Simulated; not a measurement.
# GeCu2Se4Cd, PBE: a self-consistent calculation at fixed positions

Program: an electronic-structure code (development build), plane waves with its own PAW datasets. The cell is a slab in vacuum. It was generated, and needn't be a real material.

## Input

Lengths are in Å, energies in eV and positions fractional. Keys for the starting density, mixing and convergence are left out.

```yaml
crystal:
  lattice:
    - [5.837213, 0.0, 0.0]
    - [-0.123756, -5.621911, 0.0]
    - [0.0, 0.0, 20.9430063]
  atoms:
    - { symbol: Ge, position: [0.918781, 0.86725, 0.58682035] }
    - { symbol: Cu, position: [0.897325, 0.412868, 0.47334172] }
    - { symbol: Cu, position: [0.438278, 0.922874, 0.46826703] }
    - { symbol: Se, position: [0.723159, 0.677704, 0.5255363] }
    - { symbol: Se, position: [0.265138, 0.662793, 0.40586341] }
    - { symbol: Se, position: [0.192725, 0.188023, 0.53162094] }
    - { symbol: Se, position: [0.694124, 0.196684, 0.41116379] }
    - { symbol: Cd, position: [0.423481, 0.398015, 0.59413659] }
kpoints:
  mp_grid: { grid: [3, 3, 1], shift: [0.0, 0.5, 0.0] }
magnetization:
  spin_polarized: false
scf:
  occupations: { method: gaussian, width: 0.1202 }
  lower_state_search: "off"
hamiltonian:
  pseudopotentials: { kind: paw }
  xc: pbe
efield:
  axis: 3
  dipole_correction: true
basis:
  ecutwfc: 420
```

## Result

- Free energy: -47671.3263 eV per cell, -5958.9158 eV per atom (its zero depends on the PAW datasets)
- Energy extrapolated to zero smearing: -47671.3020 eV per cell
- Valence electrons: 136
- k-points at the start of the run: 5
- Spin: not polarised

Electrons near each atom are the smooth valence density's integral over a sphere (radii in Å: Ge 1.40, Cu 1.40, Se 1.40, Cd 1.40). The spheres may overlap, only waves up to 11 Å⁻¹ are summed, and the values aren't ionic charges.

| Atom | Electrons |
|---|---|
| Ge 1 | 13.16 |
| Cu 2 | 18.97 |
| Cu 3 | 18.71 |
| Se 4 | 15.66 |
| Se 5 | 14.82 |
| Se 6 | 15.27 |
| Se 7 | 15.00 |
| Cd 8 | 18.86 |

Long-wave Fourier components of the smooth valence density, as its integral over the cell times exp(-iG·r), in electrons:

| h k l | d, Å | Re | Im |
|---|---|---|---|
| 0 0 1 | 20.943 | -123 | -0.33 |
| 0 0 2 | 10.472 | 89.3 | 0.96 |
| 0 0 3 | 6.981 | -46.6 | -2.05 |
| 1 0 0 | 5.836 | -10.6 | 1.66 |
| 0 1 0 | 5.622 | -8.72 | -3.98 |
| 1 0 1 | 5.622 | 9.87 | -0.79 |
| 1 0 -1 | 5.622 | 7.07 | -4.39 |
| 0 1 1 | 5.430 | 8.46 | 1.17 |
| 0 1 -1 | 5.430 | 5.70 | 5.78 |
| 0 0 4 | 5.236 | 8.65 | 3.54 |
| 1 0 2 | 5.098 | -5.57 | 1.25 |
| 1 0 -2 | 5.098 | -0.34 | 8.56 |
| 0 1 2 | 4.953 | -4.89 | 1.65 |
| 0 1 -2 | 4.953 | -1.04 | -5.92 |

This state isn't known to be the ground state.
